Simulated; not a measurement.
# MoH6CoSr2, revPBE: a self-consistent calculation at fixed positions

Program: an electronic-structure code (development build), plane waves with its own PAW datasets. The cell is a known structure type with other elements put in, at an estimated volume. It was generated, and needn't be a real material.

## Input

Lengths are in Å, energies in eV and positions fractional. Keys for the starting density, mixing and convergence are left out.

```yaml
crystal:
  lattice:
    - [0.0, 3.882837, 3.882837]
    - [3.882837, 0.0, 3.882837]
    - [3.882837, 3.882837, 0.0]
  atoms:
    - { symbol: Mo, position: [0.0, 0.0, 0.0] }
    - { symbol: H, position: [0.75, 0.25, 0.25] }
    - { symbol: H, position: [0.25, 0.75, 0.25] }
    - { symbol: H, position: [0.25, 0.75, 0.75] }
    - { symbol: H, position: [0.75, 0.25, 0.75] }
    - { symbol: H, position: [0.25, 0.25, 0.75] }
    - { symbol: H, position: [0.75, 0.75, 0.25] }
    - { symbol: Co, position: [0.5, 0.5, 0.5] }
    - { symbol: Sr, position: [0.25, 0.25, 0.25] }
    - { symbol: Sr, position: [0.75, 0.75, 0.75] }
kpoints:
  mp_grid: { grid: [4, 4, 4], shift: [0.0, 0.0, 0.0] }
magnetization:
  spin_polarized: false
scf:
  occupations: { method: fermi_dirac }
  lower_state_search: "off"
hamiltonian:
  pseudopotentials: { kind: paw }
  xc: revpbe
basis:
  ecutwfc: 420
```

## Result

- Free energy: -17284.9809 eV per cell, -1728.4981 eV per atom (its zero depends on the PAW datasets)
- Energy extrapolated to zero smearing: -17284.7631 eV per cell
- Valence electrons: 57
- k-points at the start of the run: 8
- Spin: not polarised

Electrons near each atom are the smooth valence density's integral over a sphere (radii in Å: Mo 1.40, H 0.66, Co 1.39, Sr 1.40). The spheres may overlap, only waves up to 11 Å⁻¹ are summed, and the values aren't ionic charges.

| Atom | Electrons |
|---|---|
| Mo 1 | 12.73 |
| H 2 | 0.66 |
| H 3 | 0.66 |
| H 4 | 0.66 |
| H 5 | 0.66 |
| H 6 | 0.66 |
| H 7 | 0.66 |
| Co 8 | 16.39 |
| Sr 9 | 8.07 |
| Sr 10 | 8.07 |

Long-wave Fourier components of the smooth valence density, as its integral over the cell times exp(-iG·r), in electrons:

| h k l | d, Å | Re | Im |
|---|---|---|---|
| 0 0 1 | 4.484 | -4.08 | 0.00 |
| 0 1 0 | 4.484 | -4.08 | 0.00 |
| 1 0 0 | 4.484 | -4.08 | 0.00 |
| 1 1 1 | 4.484 | -4.08 | 0.00 |
| 0 1 1 | 3.883 | 13.3 | 0.00 |
| 1 0 1 | 3.883 | 13.3 | 0.00 |
| 1 1 0 | 3.883 | 13.3 | 0.00 |
| 0 1 -1 | 2.746 | 25.9 | 0.00 |
| 1 0 -1 | 2.746 | 25.9 | 0.00 |
| 1 1 2 | 2.746 | 25.9 | 0.00 |
| 1 2 1 | 2.746 | 25.9 | 0.00 |
| 1 -1 0 | 2.746 | 25.9 | 0.00 |
| 2 1 1 | 2.746 | 25.9 | 0.00 |
| 0 1 2 | 2.341 | -5.21 | 0.00 |

This state isn't known to be the ground state.
